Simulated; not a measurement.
# Zn2IrGa2, r2SCAN: a self-consistent calculation at fixed positions

Program: an electronic-structure code (development build), plane waves with its own PAW datasets. The cell is a known structure type with other elements put in, then strained and with its atoms displaced. It was generated, and needn't be a real material.

## Input

Lengths are in Å, energies in eV and positions fractional. Keys for the starting density, mixing and convergence are left out.

```yaml
crystal:
  lattice:
    - [3.82304, -0.032848, -0.017648]
    - [-1.939967, 3.316842, 0.02957]
    - [-0.02966, 0.040262, 6.457243]
  atoms:
    - { symbol: Zn, position: [0.301575, 0.677351, 0.642096] }
    - { symbol: Zn, position: [0.705172, 0.317894, 0.384031] }
    - { symbol: Ir, position: [0.980992, 0.987914, 0.027089] }
    - { symbol: Ga, position: [0.356415, 0.682943, 0.2518] }
    - { symbol: Ga, position: [0.677637, 0.342263, 0.750695] }
kpoints:
  mp_grid: { grid: [6, 6, 3], shift: [0.0, 0.0, 0.5] }
magnetization:
  spin_polarized: false
scf:
  occupations: { method: fermi_dirac, width: 0.101 }
  lower_state_search: "off"
hamiltonian:
  pseudopotentials: { kind: paw }
  xc: r2scan
basis:
  ecutwfc: 500
```

## Result

- Free energy: -26178.5653 eV per cell, -5235.7131 eV per atom (its zero depends on the PAW datasets)
- Energy extrapolated to zero smearing: -26178.5243 eV per cell
- Valence electrons: 67
- k-points at the start of the run: 56
- Spin: not polarised

Electrons near each atom are the smooth valence density's integral over a sphere (radii in Å: Zn 1.40, Ir 1.40, Ga 1.40). The spheres may overlap, only waves up to 11 Å⁻¹ are summed, and the values aren't ionic charges.

| Atom | Electrons |
|---|---|
| Zn 1 | 11.69 |
| Zn 2 | 11.62 |
| Ir 3 | 15.73 |
| Ga 4 | 12.46 |
| Ga 5 | 12.42 |

Long-wave Fourier components of the smooth valence density, as its integral over the cell times exp(-iG·r), in electrons:

| h k l | d, Å | Re | Im |
|---|---|---|---|
| 0 0 1 | 6.457 | -0.23 | -1.32 |
| 1 -1 0 | 3.333 | -11.5 | 1.23 |
| 0 1 0 | 3.300 | -5.83 | 1.46 |
| 1 0 0 | 3.283 | -4.55 | 2.50 |
| 0 0 2 | 3.228 | -9.64 | -3.20 |
| 1 -1 -1 | 2.979 | 10.6 | 3.23 |
| 0 1 1 | 2.953 | 19.5 | -1.90 |
| 1 -1 1 | 2.944 | 25.7 | -1.83 |
| 1 0 -1 | 2.929 | 16.3 | 0.80 |
| 1 0 1 | 2.925 | 9.48 | -0.28 |
| 0 1 -1 | 2.924 | 9.45 | 5.07 |
| 1 -1 -2 | 2.335 | 5.41 | 1.50 |
| 0 1 2 | 2.322 | 27.2 | -4.56 |
| 1 0 -2 | 2.304 | 28.0 | 4.42 |

This state isn't known to be the ground state.
